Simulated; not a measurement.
# H20Be2Se2, r2SCAN: a self-consistent calculation at fixed positions

Program: an electronic-structure code (development build), plane waves with its own PAW datasets. The cell is a stack of two films. It was generated, and needn't be a real material.

## Input

Lengths are in Å, energies in eV and positions fractional. Keys for the starting density, mixing and convergence are left out.

```yaml
crystal:
  lattice:
    - [3.708289, 0.029634, 0.004815]
    - [-1.828481, 3.131156, 0.060163]
    - [0.050378, 0.755987, 38.406304]
  atoms:
    - { symbol: H, position: [0.771708, 0.949525, 0.147892] }
    - { symbol: H, position: [0.771223, 0.93438, 0.316109] }
    - { symbol: H, position: [0.780596, 0.940706, 0.48425] }
    - { symbol: H, position: [0.767229, 0.931495, 0.653202] }
    - { symbol: H, position: [0.767281, 0.941157, 0.821397] }
    - { symbol: H, position: [0.112118, 0.619801, 0.062771] }
    - { symbol: H, position: [0.107128, 0.601308, 0.231352] }
    - { symbol: H, position: [0.108536, 0.614188, 0.399866] }
    - { symbol: H, position: [0.105045, 0.608018, 0.569594] }
    - { symbol: H, position: [0.115125, 0.616934, 0.737022] }
    - { symbol: H, position: [0.777057, 0.938207, 0.021024] }
    - { symbol: H, position: [0.778637, 0.936818, 0.190392] }
    - { symbol: H, position: [0.770058, 0.939917, 0.357902] }
    - { symbol: H, position: [0.769879, 0.941095, 0.526754] }
    - { symbol: H, position: [0.760212, 0.936407, 0.69625] }
    - { symbol: H, position: [0.100041, 0.598306, 0.105144] }
    - { symbol: H, position: [0.106007, 0.608174, 0.27445] }
    - { symbol: H, position: [0.09595, 0.603893, 0.443198] }
    - { symbol: H, position: [0.101265, 0.595462, 0.611792] }
    - { symbol: H, position: [0.112007, 0.605936, 0.780113] }
    - { symbol: Be, position: [0.441693, 0.848013, 0.87431] }
    - { symbol: Be, position: [0.772275, 0.522263, 0.946729] }
    - { symbol: Se, position: [0.771988, 0.512306, 0.892826] }
    - { symbol: Se, position: [0.107542, 0.188774, 0.965162] }
kpoints:
  mp_grid: { grid: [6, 6, 1], shift: [0.5, 0.5, 0.0] }
magnetization:
  spin_polarized: false
scf:
  occupations: { method: methfessel_paxton, width: 0.0768 }
  lower_state_search: "off"
hamiltonian:
  pseudopotentials: { kind: paw }
  xc: r2scan
basis:
  ecutwfc: 500
```

## Result

- Free energy: -11427.1967 eV per cell, -476.1332 eV per atom (its zero depends on the PAW datasets)
- Energy extrapolated to zero smearing: -11427.1974 eV per cell
- Valence electrons: 56
- k-points at the start of the run: 18
- Spin: not polarised

Electrons near each atom are the smooth valence density's integral over a sphere (radii in Å: H 0.66, Be 1.31, Se 1.40). The spheres may overlap, only waves up to 11 Å⁻¹ are summed, and the values aren't ionic charges.

| Atom | Electrons |
|---|---|
| H 1 | 0.42 |
| H 2 | 0.42 |
| H 3 | 0.42 |
| H 4 | 0.42 |
| H 5 | 0.47 |
| H 6 | 0.42 |
| H 7 | 0.42 |
| H 8 | 0.42 |
| H 9 | 0.42 |
| H 10 | 0.42 |
| H 11 | 0.42 |
| H 12 | 0.41 |
| H 13 | 0.42 |
| H 14 | 0.41 |
| H 15 | 0.41 |
| H 16 | 0.41 |
| H 17 | 0.41 |
| H 18 | 0.41 |
| H 19 | 0.41 |
| H 20 | 0.41 |
| Be 21 | 1.76 |
| Be 22 | 2.28 |
| Se 23 | 15.33 |
| Se 24 | 15.08 |

Long-wave Fourier components of the smooth valence density, as its integral over the cell times exp(-iG·r), in electrons:

| h k l | d, Å | Re | Im |
|---|---|---|---|
| 0 0 1 | 38.384 | 28.1 | 13.8 |
| 0 0 2 | 19.192 | 17.5 | 22.6 |
| 0 0 3 | 12.794 | 5.04 | 23.8 |
| 0 0 4 | 9.596 | -4.55 | 18.4 |
| 0 0 5 | 7.677 | -8.14 | 9.79 |
| 0 0 6 | 6.397 | -5.67 | 2.62 |
| 0 0 7 | 5.483 | 0.06 | -0.08 |
| 0 0 8 | 4.798 | 5.44 | 2.90 |
| 0 0 9 | 4.265 | 6.96 | 9.12 |
| 0 0 10 | 3.838 | 3.33 | 15.7 |
| 0 0 11 | 3.489 | -4.84 | 19.0 |
| 1 0 0 | 3.217 | 15.4 | 6.98 |
| 1 0 1 | 3.211 | 3.24 | 4.08 |
| 1 0 -1 | 3.200 | 14.2 | 0.14 |

This state isn't known to be the ground state.
